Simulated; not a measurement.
# O6B2Sc2, LDA: a self-consistent calculation at fixed positions

Program: an electronic-structure code (development build), plane waves with its own PAW datasets. The cell is strained, with displaced atoms. It was generated, and needn't be a real material.

## Input

Lengths are in Å, energies in eV and positions fractional. Keys for the starting density, mixing and convergence are left out.

```yaml
crystal:
  lattice:
    - [4.561808, -0.032372, -0.183781]
    - [-2.308939, 4.006645, 0.05959]
    - [-2.487165, 1.306375, 5.071236]
  atoms:
    - { symbol: O, position: [0.007546, 0.74808, 0.75941] }
    - { symbol: O, position: [0.273849, 0.469714, 0.769488] }
    - { symbol: O, position: [0.524065, 0.041288, 0.742926] }
    - { symbol: O, position: [0.0504, 0.249251, 0.264835] }
    - { symbol: O, position: [0.746404, 0.53027, 0.243903] }
    - { symbol: O, position: [0.4732, 0.95676, 0.274505] }
    - { symbol: B, position: [0.254333, 0.759968, 0.743292] }
    - { symbol: B, position: [0.761171, 0.235893, 0.243709] }
    - { symbol: Sc, position: [0.985564, 0.967539, 0.00078] }
    - { symbol: Sc, position: [0.505327, 0.493373, 0.484638] }
kpoints:
  mp_grid: { grid: [5, 5, 4], shift: [0.5, 0.0, 0.5] }
magnetization:
  spin_polarized: false
scf:
  occupations: { method: fermi_dirac }
  lower_state_search: "off"
hamiltonian:
  pseudopotentials: { kind: paw }
  xc: lda
basis:
  ecutwfc: 420
```

## Result

- Free energy: -7821.8531 eV per cell, -782.1853 eV per atom (its zero depends on the PAW datasets)
- Energy extrapolated to zero smearing: -7821.8531 eV per cell
- Valence electrons: 64
- k-points at the start of the run: 50
- Spin: not polarised

Electrons near each atom are the smooth valence density's integral over a sphere (radii in Å: O 0.95, B 1.15, Sc 1.40). The spheres may overlap, only waves up to 11 Å⁻¹ are summed, and the values aren't ionic charges.

| Atom | Electrons |
|---|---|
| O 1 | 6.16 |
| O 2 | 5.91 |
| O 3 | 6.07 |
| O 4 | 6.08 |
| O 5 | 5.92 |
| O 6 | 5.99 |
| B 7 | 7.41 |
| B 8 | 6.22 |
| Sc 9 | 10.08 |
| Sc 10 | 10.39 |

Long-wave Fourier components of the smooth valence density, as the integral over the cell of the density times exp(-iG·r), in electrons:

| h k l | d, Å | Re | Im |
|---|---|---|---|
| 0 0 1 | 4.978 | -0.38 | -0.71 |
| 1 -1 -1 | 3.905 | -0.37 | 1.48 |
| 0 1 0 | 3.871 | -0.17 | 1.31 |
| 1 0 0 | 3.728 | -0.98 | -1.00 |
| 1 0 -1 | 3.592 | 4.96 | 0.24 |
| 0 1 1 | 3.494 | 3.85 | 2.76 |
| 1 -1 0 | 3.425 | 5.19 | -1.56 |
| 1 -1 -2 | 2.810 | 20.6 | -1.47 |
| 0 1 -1 | 2.749 | 16.8 | 1.29 |
| 1 0 1 | 2.607 | 19.3 | 0.28 |
| 0 0 2 | 2.489 | -14.7 | 3.54 |
| 1 0 -2 | 2.471 | -1.07 | 2.82 |
| 0 1 2 | 2.372 | 0.20 | -0.17 |
| 1 -1 1 | 2.321 | 1.86 | -2.04 |

This state isn't known to be the ground state.
